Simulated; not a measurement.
# Ba2Zn2Sb2F2, r2SCAN: a self-consistent calculation at fixed positions

Program: an electronic-structure code (development build), plane waves with its own PAW datasets. The cell is a known structure type with other elements put in, at an estimated volume. It was generated, and needn't be a real material.

## Input

Lengths are in Å, energies in eV and positions fractional. Keys for the starting density, mixing and convergence are left out.

```yaml
crystal:
  lattice:
    - [4.37923, 0.0, 0.0]
    - [0.0, 4.37923, 0.0]
    - [0.0, 0.0, 9.314662]
  atoms:
    - { symbol: Ba, position: [0.25, 0.25, 0.35865] }
    - { symbol: Ba, position: [0.75, 0.75, 0.64135] }
    - { symbol: Zn, position: [0.25, 0.75, 0.0] }
    - { symbol: Zn, position: [0.75, 0.25, 0.0] }
    - { symbol: Sb, position: [0.25, 0.25, 0.81486] }
    - { symbol: Sb, position: [0.75, 0.75, 0.18514] }
    - { symbol: F, position: [0.25, 0.75, 0.5] }
    - { symbol: F, position: [0.75, 0.25, 0.5] }
kpoints:
  mp_grid: { grid: [4, 4, 2], shift: [0.0, 0.0, 0.5] }
magnetization:
  spin_polarized: false
scf:
  occupations: { method: fermi_dirac, width: 0.0215 }
  lower_state_search: "off"
hamiltonian:
  pseudopotentials: { kind: paw }
  xc: r2scan
basis:
  ecutwfc: 500
```

## Result

- Free energy: -33207.7961 eV per cell, -4150.9745 eV per atom (its zero depends on the PAW datasets)
- Energy extrapolated to zero smearing: -33207.7935 eV per cell
- Valence electrons: 88
- k-points at the start of the run: 6
- Spin: not polarised

Electrons near each atom are the smooth valence density's integral over a sphere (radii in Å: Ba 1.40, Zn 1.40, Sb 1.40, F 0.96). The spheres may overlap, only waves up to 11 Å⁻¹ are summed, and the values aren't ionic charges.

| Atom | Electrons |
|---|---|
| Ba 1 | 7.39 |
| Ba 2 | 7.39 |
| Zn 3 | 11.16 |
| Zn 4 | 11.16 |
| Sb 5 | 13.23 |
| Sb 6 | 13.23 |
| F 7 | 6.76 |
| F 8 | 6.76 |

Long-wave Fourier components of the smooth valence density, as its integral over the cell times exp(-iG·r), in electrons:

| h k l | d, Å | Re | Im |
|---|---|---|---|
| 0 0 1 | 9.315 | 9.39 | 0.00 |
| 0 0 2 | 4.657 | 14.3 | 0.00 |
| 0 1 1 | 3.963 | 12.1 | 0.00 |
| 0 1 -1 | 3.963 | -12.1 | 0.00 |
| 1 0 1 | 3.963 | 12.1 | 0.00 |
| 1 0 -1 | 3.963 | -12.1 | 0.00 |
| 0 1 2 | 3.190 | 21.1 | 0.00 |
| 0 1 -2 | 3.190 | -21.1 | 0.00 |
| 1 0 2 | 3.190 | 21.1 | 0.00 |
| 1 0 -2 | 3.190 | -21.1 | 0.00 |
| 0 0 3 | 3.105 | -4.83 | 0.00 |
| 1 1 0 | 3.097 | 2.89 | 0.00 |
| 1 -1 0 | 3.097 | -2.89 | 0.00 |
| 1 1 1 | 2.938 | 2.98 | 0.00 |

This state isn't known to be the ground state.
